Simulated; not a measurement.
# BaSnAg2Se4, r2SCAN: a self-consistent calculation at fixed positions

Program: an electronic-structure code (development build), plane waves with its own PAW datasets. The cell is strained, with displaced atoms. It was generated, and needn't be a real material.

## Input

Lengths are in Å, energies in eV and positions fractional. Keys for the starting density, mixing and convergence are left out.

```yaml
crystal:
  lattice:
    - [-3.328701, 3.807852, 3.968785]
    - [3.386935, -3.906431, 4.107153]
    - [3.393298, 3.96772, -4.057455]
  atoms:
    - { symbol: Ba, position: [0.000866, 0.989764, 0.999942] }
    - { symbol: Sn, position: [0.481084, 0.454304, 0.956669] }
    - { symbol: Ag, position: [0.70111, 0.245213, 0.555068] }
    - { symbol: Ag, position: [0.33811, 0.80048, 0.53033] }
    - { symbol: Se, position: [0.471359, 0.521139, 0.407583] }
    - { symbol: Se, position: [0.13954, 0.145856, 0.616069] }
    - { symbol: Se, position: [0.49679, 0.805281, 0.995736] }
    - { symbol: Se, position: [0.851076, 0.411641, 0.98355] }
kpoints:
  mp_grid: { grid: [3, 4, 4], shift: [0.0, 0.0, 0.0] }
magnetization:
  spin_polarized: false
scf:
  occupations: { method: tetrahedron }
  lower_state_search: "off"
hamiltonian:
  pseudopotentials: { kind: paw }
  xc: r2scan
basis:
  ecutwfc: 500
```

## Result

- Free energy: -49126.2609 eV per cell, -6140.7826 eV per atom (its zero depends on the PAW datasets)
- Valence electrons: 126
- k-points at the start of the run: 26
- Spin: not polarised

Electrons near each atom are the smooth valence density's integral over a sphere (radii in Å: Ba 1.40, Sn 1.40, Ag 1.40, Se 1.40). The spheres may overlap, only waves up to 11 Å⁻¹ are summed, and the values aren't ionic charges.

| Atom | Electrons |
|---|---|
| Ba 1 | 7.34 |
| Sn 2 | 12.84 |
| Ag 3 | 18.11 |
| Ag 4 | 18.29 |
| Se 5 | 15.42 |
| Se 6 | 15.36 |
| Se 7 | 15.37 |
| Se 8 | 15.34 |

Long-wave Fourier components of the smooth valence density, as the integral over the cell of the density times exp(-iG·r), in electrons:

| h k l | d, Å | Re | Im |
|---|---|---|---|
| 0 1 -1 | 5.667 | -23.7 | -0.43 |
| 1 0 0 | 5.534 | -29.0 | -1.97 |
| 0 1 0 | 5.230 | -11.1 | -7.00 |
| 0 0 1 | 5.154 | -8.36 | 15.0 |
| 1 0 -1 | 5.154 | 5.75 | 11.0 |
| 1 -1 0 | 5.065 | -4.83 | 9.69 |
| 1 1 -1 | 4.037 | -32.1 | -5.32 |
| 1 -1 1 | 3.886 | 9.04 | -2.46 |
| 1 -1 -1 | 3.389 | 1.92 | 6.13 |
| 0 2 -1 | 3.199 | 20.7 | 38.3 |
| 1 1 -2 | 3.185 | 38.8 | -31.2 |
| 1 1 0 | 3.171 | 36.5 | -34.7 |
| 0 1 -2 | 3.147 | 3.83 | 28.9 |
| 1 -2 1 | 3.122 | 9.67 | 15.0 |

This state isn't known to be the ground state.
